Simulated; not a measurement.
# Au, PBE: a self-consistent calculation at fixed positions

Program: an electronic-structure code (development build), plane waves with its own PAW datasets. The system is an isolated atom, molecule or cluster in a periodic box.

## Input

Lengths are in Å, energies in eV and positions fractional. Keys for the starting density, mixing and convergence are left out.

```yaml
crystal:
  lattice:
    - [10.098238, 0.0, 0.0]
    - [0.0, 11.007144, 0.0]
    - [0.0, 0.0, 10.193465]
  atoms:
    - { symbol: Au, position: [0.367658, 0.096295, 0.182107] }
kpoints:
  mp_grid: { grid: [1, 1, 1], shift: [0.0, 0.0, 0.0] }
magnetization:
  spin_polarized: false
scf:
  occupations: { method: methfessel_paxton, width: 0.0591 }
  lower_state_search: "off"
hamiltonian:
  pseudopotentials: { kind: paw }
  xc: pbe
basis:
  ecutwfc: 420
```

## Result

- Free energy: -13146.1209 eV per cell, -13146.1209 eV per atom (its zero depends on the PAW datasets)
- Energy extrapolated to zero smearing: -13146.1168 eV per cell
- Valence electrons: 19
- k-points at the start of the run: 1
- Spin: not polarised

Electrons near each atom are the smooth valence density's integral over a sphere (radii in Å: Au 1.40). The spheres may overlap, only waves up to 11 Å⁻¹ are summed, and the values aren't ionic charges.

| Atom | Electrons |
|---|---|
| Au 1 | 17.55 |

Long-wave Fourier components of the smooth valence density, as its integral over the cell times exp(-iG·r), in electrons:

| h k l | d, Å | Re | Im |
|---|---|---|---|
| 0 1 0 | 11.007 | 15.0 | -10.4 |
| 0 0 1 | 10.194 | 7.50 | -16.5 |
| 1 0 0 | 10.098 | -12.2 | -13.4 |
| 0 1 1 | 7.479 | -3.10 | -17.2 |
| 0 1 -1 | 7.479 | 15.0 | 8.95 |
| 1 1 0 | 7.441 | -17.0 | -3.91 |
| 1 -1 0 | 7.441 | -2.33 | -17.3 |
| 1 0 1 | 7.174 | -16.5 | 5.32 |
| 1 0 -1 | 7.174 | 6.82 | -15.9 |
| 1 1 1 | 6.010 | -10.1 | 13.2 |
| 1 1 -1 | 6.010 | -3.31 | -16.3 |
| 1 -1 1 | 6.010 | -16.0 | -4.80 |
| 1 -1 -1 | 6.010 | 14.1 | -8.87 |
| 0 2 0 | 5.504 | 5.74 | -15.2 |

This state isn't known to be the ground state.
